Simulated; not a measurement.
# TiSe2, r2SCAN: a self-consistent calculation at fixed positions

Program: an electronic-structure code (development build), plane waves with its own PAW datasets. The cell is a known structure type with other elements put in, at an estimated volume. It was generated, and needn't be a real material.

## Input

Lengths are in Å, energies in eV and positions fractional. Keys for the starting density, mixing and convergence are left out.

```yaml
crystal:
  lattice:
    - [3.545703, 0.0, 0.0]
    - [-1.772852, 3.070672, 0.0]
    - [0.0, 0.0, 6.156253]
  atoms:
    - { symbol: Ti, position: [0.0, 0.0, 0.0] }
    - { symbol: Se, position: [0.33333, 0.66667, 0.2491] }
    - { symbol: Se, position: [0.66667, 0.33333, 0.7509] }
kpoints:
  mp_grid: { grid: [6, 6, 3], shift: [0.0, 0.0, 0.5] }
magnetization:
  spin_polarized: false
scf:
  occupations: { method: methfessel_paxton, width: 0.2197 }
  lower_state_search: "off"
hamiltonian:
  pseudopotentials: { kind: paw }
  xc: r2scan
basis:
  ecutwfc: 500
```

## Result

- Free energy: -13464.5103 eV per cell, -4488.1701 eV per atom (its zero depends on the PAW datasets)
- Energy extrapolated to zero smearing: -13464.5095 eV per cell
- Valence electrons: 44
- k-points at the start of the run: 17
- Spin: not polarised

Electrons near each atom are the smooth valence density's integral over a sphere (radii in Å: Ti 1.40, Se 1.40). The spheres may overlap, only waves up to 11 Å⁻¹ are summed, and the values aren't ionic charges.

| Atom | Electrons |
|---|---|
| Ti 1 | 10.94 |
| Se 2 | 15.11 |
| Se 3 | 15.11 |

Long-wave Fourier components of the smooth valence density, as its integral over the cell times exp(-iG·r), in electrons:

| h k l | d, Å | Re | Im |
|---|---|---|---|
| 0 0 1 | 6.156 | 10.5 | 0.00 |
| 0 0 2 | 3.078 | -14.8 | 0.00 |
| 0 1 0 | 3.071 | -3.74 | 0.00 |
| 1 0 0 | 3.071 | -3.74 | 0.00 |
| 1 -1 0 | 3.071 | -3.74 | 0.00 |
| 0 1 1 | 2.748 | 24.4 | 0.00 |
| 0 1 -1 | 2.748 | -11.2 | 0.00 |
| 1 0 1 | 2.748 | -11.2 | 0.00 |
| 1 0 -1 | 2.748 | 24.4 | 0.00 |
| 1 -1 1 | 2.748 | 24.4 | 0.00 |
| 1 -1 -1 | 2.748 | -11.2 | 0.00 |
| 0 1 2 | 2.174 | 14.0 | 0.00 |
| 0 1 -2 | 2.174 | 13.5 | 0.00 |
| 1 0 2 | 2.174 | 13.5 | 0.00 |

This state isn't known to be the ground state.
